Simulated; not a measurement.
# Eu2Ir2In8, PBEsol +U: a self-consistent calculation at fixed positions

Program: an electronic-structure code (development build), plane waves with its own PAW datasets. The cell is disordered. It was generated, and needn't be a real material.

## Input

Lengths are in Å, energies in eV and positions fractional. Keys for the starting density, mixing and convergence are left out.

```yaml
crystal:
  lattice:
    - [8.528358, 1.412742, -0.270338]
    - [1.062575, 6.565211, -1.707504]
    - [-0.499152, -1.374576, 6.252006]
  symmetry: { detect: false, time_reversal: true }
  atoms:
    - { symbol: Eu, position: [0.800349, 0.887103, 0.829286] }
    - { symbol: Eu, position: [0.839138, 0.102354, 0.441143] }
    - { symbol: Ir, position: [0.024149, 0.417299, 0.835168] }
    - { symbol: Ir, position: [0.222245, 0.260297, 0.446578] }
    - { symbol: In, position: [0.435594, 0.18968, 0.79402] }
    - { symbol: In, position: [0.337266, 0.82773, 0.397681] }
    - { symbol: In, position: [0.616942, 0.469098, 0.26279] }
    - { symbol: In, position: [0.503779, 0.686312, 0.741532] }
    - { symbol: In, position: [0.948732, 0.34531, 0.187983] }
    - { symbol: In, position: [0.501994, 0.088315, 0.182942] }
    - { symbol: In, position: [0.101737, 0.695765, 0.503148] }
    - { symbol: In, position: [0.242789, 0.660959, 0.923929] }
kpoints:
  mp_grid: { grid: [3, 3, 3], shift: [0.0, 0.0, 0.0] }
magnetization:
  spin_polarized: false
scf:
  occupations: { method: fermi_dirac, width: 0.0978 }
hamiltonian:
  pseudopotentials: { kind: paw }
  xc: pbesol
  hubbard:
    projectors: all-electron-ortho-atomic
    sites: [{ species: Eu, l: f, u_eff: 6.96 }]
basis:
  ecutwfc: 420
```

## Result

- Free energy: -85109.4364 eV per cell, -7092.4530 eV per atom (its zero depends on the PAW datasets)
- Energy extrapolated to zero smearing: -85109.2716 eV per cell
- Valence electrons: 172
- k-points at the start of the run: 14
- Spin: not polarised

Electrons near each atom are the smooth valence density's integral over a sphere (radii in Å: Eu 1.40, Ir 1.40, In 1.40). The spheres may overlap, only waves up to 11 Å⁻¹ are summed, and the values aren't ionic charges.

| Atom | Electrons |
|---|---|
| Eu 1 | 14.62 |
| Eu 2 | 14.61 |
| Ir 3 | 15.69 |
| Ir 4 | 15.87 |
| In 5 | 11.52 |
| In 6 | 11.66 |
| In 7 | 11.56 |
| In 8 | 11.55 |
| In 9 | 11.55 |
| In 10 | 11.57 |
| In 11 | 11.61 |
| In 12 | 11.55 |

Eigenvalues of the Hubbard occupation matrices (for one spin):

- Eu 1 4f: 0.00 0.01 0.01 0.06 1.00 1.00 1.00
- Eu 2 4f: 0.00 0.01 0.01 0.06 1.00 1.00 1.00

Long-wave Fourier components of the smooth valence density, as its integral over the cell times exp(-iG·r), in electrons:

| h k l | d, Å | Re | Im |
|---|---|---|---|
| 1 0 0 | 8.204 | 2.95 | -12.0 |
| 0 1 0 | 5.846 | -4.00 | -8.98 |
| 0 0 1 | 5.705 | -12.4 | 4.06 |
| 1 1 0 | 5.573 | -9.24 | 5.49 |
| 0 1 -1 | 5.460 | 11.2 | 7.05 |
| 1 1 -1 | 5.223 | 5.60 | 20.7 |
| 1 0 1 | 4.692 | -1.69 | 15.1 |
| 1 0 -1 | 4.676 | -8.75 | 6.73 |
| 1 -1 0 | 4.224 | -20.0 | 21.7 |
| 2 0 0 | 4.102 | 8.25 | 10.6 |
| 1 -1 1 | 4.077 | -24.3 | 11.0 |
| 2 1 0 | 3.927 | -10.3 | 17.6 |
| 2 1 -1 | 3.794 | -4.40 | -31.0 |
| 1 2 -1 | 3.409 | -9.38 | -2.00 |

This state isn't known to be the ground state.
